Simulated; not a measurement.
# Ti4Sn2S8, LDA +U: a self-consistent calculation at fixed positions

Program: an electronic-structure code (development build), plane waves with its own PAW datasets. The cell is a known structure type with other elements put in, then strained and with its atoms displaced. It was generated, and needn't be a real material.

## Input

Lengths are in Å, energies in eV and positions fractional. Keys for the starting density, mixing and convergence are left out.

```yaml
crystal:
  lattice:
    - [-9.487146, -0.005136, 0.001431]
    - [-0.003173, -4.902528, 3.443509]
    - [0.002135, 4.904314, 3.446052]
  atoms:
    - { symbol: Ti, position: [0.009718, 0.211902, 0.206128] }
    - { symbol: Ti, position: [0.491933, 0.206847, 0.207426] }
    - { symbol: Ti, position: [0.747534, 0.473609, 0.831384] }
    - { symbol: Ti, position: [0.240315, 0.857422, 0.487578] }
    - { symbol: Sn, position: [0.753598, 0.904175, 0.459] }
    - { symbol: Sn, position: [0.258787, 0.461661, 0.892672] }
    - { symbol: S, position: [0.941412, 0.103374, 0.635761] }
    - { symbol: S, position: [0.053406, 0.647835, 0.110375] }
    - { symbol: S, position: [0.556717, 0.07854, 0.623454] }
    - { symbol: S, position: [0.448931, 0.655239, 0.102265] }
    - { symbol: S, position: [0.763398, 0.523793, 0.389668] }
    - { symbol: S, position: [0.247631, 0.380315, 0.501314] }
    - { symbol: S, position: [0.744275, 0.943977, 0.078399] }
    - { symbol: S, position: [0.241738, 0.088164, 0.934191] }
kpoints:
  mp_grid: { grid: [2, 3, 3], shift: [0.0, 0.0, 0.0] }
magnetization:
  spin_polarized: false
scf:
  occupations: { method: methfessel_paxton, width: 0.2107 }
  lower_state_search: "off"
hamiltonian:
  pseudopotentials: { kind: paw }
  xc: lda
  hubbard:
    projectors: all-electron-ortho-atomic
    sites: [{ species: Ti, l: d, u_eff: 1.08 }]
basis:
  ecutwfc: 420
```

## Result

- Free energy: -28513.4105 eV per cell, -2036.6722 eV per atom (its zero depends on the PAW datasets)
- Energy extrapolated to zero smearing: -28513.4060 eV per cell
- Valence electrons: 124
- k-points at the start of the run: 10
- Spin: not polarised

Electrons near each atom are the smooth valence density's integral over a sphere (radii in Å: Ti 1.40, Sn 1.40, S 1.32). The spheres may overlap, only waves up to 11 Å⁻¹ are summed, and the values aren't ionic charges.

| Atom | Electrons |
|---|---|
| Ti 1 | 10.40 |
| Ti 2 | 10.37 |
| Ti 3 | 10.40 |
| Ti 4 | 10.44 |
| Sn 5 | 12.98 |
| Sn 6 | 12.73 |
| S 7 | 5.40 |
| S 8 | 5.25 |
| S 9 | 5.39 |
| S 10 | 5.30 |
| S 11 | 5.43 |
| S 12 | 5.40 |
| S 13 | 5.32 |
| S 14 | 5.39 |

Eigenvalues of the Hubbard occupation matrices (for one spin):

- Ti 1 3d: 0.11 0.15 0.17 0.41 0.49
- Ti 2 3d: 0.11 0.14 0.16 0.44 0.50
- Ti 3 3d: 0.14 0.15 0.17 0.33 0.56
- Ti 4 3d: 0.12 0.16 0.17 0.38 0.52

Long-wave Fourier components of the smooth valence density, as its integral over the cell times exp(-iG·r), in electrons:

| h k l | d, Å | Re | Im |
|---|---|---|---|
| 1 0 0 | 9.487 | 0.67 | -0.86 |
| 0 0 1 | 5.639 | -0.82 | -9.42 |
| 0 1 0 | 5.636 | 2.56 | -10.2 |
| 0 1 -1 | 4.903 | -19.1 | 0.85 |
| 1 0 -1 | 4.848 | -3.63 | -8.18 |
| 1 1 0 | 4.847 | -4.20 | 7.44 |
| 1 0 1 | 4.846 | 0.69 | -9.39 |
| 1 -1 0 | 4.844 | 4.42 | 7.71 |
| 2 0 0 | 4.744 | -25.5 | -0.18 |
| 1 1 -1 | 4.358 | -4.81 | -2.76 |
| 1 -1 1 | 4.354 | 5.10 | 0.80 |
| 2 1 0 | 3.631 | 9.94 | -21.8 |
| 2 0 -1 | 3.631 | 11.3 | 23.3 |
| 2 0 1 | 3.629 | 10.4 | -22.4 |

This state isn't known to be the ground state.
